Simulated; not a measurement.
# I2Sb2Se4Mn2, PBE: a self-consistent calculation at fixed positions

Program: an electronic-structure code (development build), plane waves with its own PAW datasets. The cell is strained, with displaced atoms. It was generated, and needn't be a real material.

## Input

Lengths are in Å, energies in eV and positions fractional. Keys for the starting density, mixing and convergence are left out.

```yaml
crystal:
  lattice:
    - [-0.000407, 4.03778, -0.000347]
    - [6.66202, -2.019562, 0.000748]
    - [0.223177, 0.000847, -10.108411]
  atoms:
    - { symbol: I, position: [0.379538, 0.751443, 0.911345] }
    - { symbol: I, position: [0.639241, 0.281597, 0.074325] }
    - { symbol: Sb, position: [0.315572, 0.583869, 0.325726] }
    - { symbol: Sb, position: [0.70941, 0.389398, 0.684178] }
    - { symbol: Se, position: [0.111997, 0.153749, 0.736403] }
    - { symbol: Se, position: [0.93067, 0.858771, 0.251764] }
    - { symbol: Se, position: [0.403973, 0.732255, 0.549473] }
    - { symbol: Se, position: [0.623896, 0.286706, 0.438489] }
    - { symbol: Mn, position: [0.002772, 0.977772, 0.486873] }
    - { symbol: Mn, position: [0.945979, 0.000209, 0.009128] }
kpoints:
  mp_grid: { grid: [5, 3, 2], shift: [0.5, 0.5, 0.0] }
magnetization:
  spin_polarized: false
scf:
  occupations: { method: fermi_dirac }
  lower_state_search: "off"
hamiltonian:
  pseudopotentials: { kind: paw }
  xc: pbe
basis:
  ecutwfc: 420
```

## Result

- Free energy: -57667.5331 eV per cell, -5766.7533 eV per atom (its zero depends on the PAW datasets)
- Energy extrapolated to zero smearing: -57667.2659 eV per cell
- Valence electrons: 158
- k-points at the start of the run: 16
- Spin: not polarised

Electrons near each atom are the smooth valence density's integral over a sphere (radii in Å: I 1.40, Sb 1.40, Se 1.40, Mn 1.40). The spheres may overlap, only waves up to 11 Å⁻¹ are summed, and the values aren't ionic charges.

| Atom | Electrons |
|---|---|
| I 1 | 15.08 |
| I 2 | 15.06 |
| Sb 3 | 12.97 |
| Sb 4 | 13.05 |
| Se 5 | 15.01 |
| Se 6 | 14.96 |
| Se 7 | 15.02 |
| Se 8 | 14.95 |
| Mn 9 | 14.09 |
| Mn 10 | 14.10 |

Long-wave Fourier components of the smooth valence density, as its integral over the cell times exp(-iG·r), in electrons:

| h k l | d, Å | Re | Im |
|---|---|---|---|
| 0 0 1 | 10.108 | -14.4 | -1.54 |
| 0 1 0 | 6.660 | 15.7 | 0.04 |
| 0 1 1 | 5.619 | 22.2 | -1.58 |
| 0 1 -1 | 5.506 | -1.89 | -1.76 |
| 0 0 2 | 5.054 | 18.7 | 2.43 |
| 0 1 2 | 4.069 | -1.89 | 2.16 |
| 0 1 -2 | 3.984 | 31.4 | 4.30 |
| 1 -1 0 | 3.864 | 11.9 | 0.44 |
| 1 0 0 | 3.864 | 1.14 | 4.16 |
| 1 0 1 | 3.617 | 14.3 | 1.81 |
| 1 -1 -1 | 3.617 | 5.16 | 6.98 |
| 1 -1 1 | 3.602 | -8.22 | -1.06 |
| 1 0 -1 | 3.601 | -4.64 | 7.79 |
| 0 0 3 | 3.369 | 11.3 | -7.20 |

This state isn't known to be the ground state.
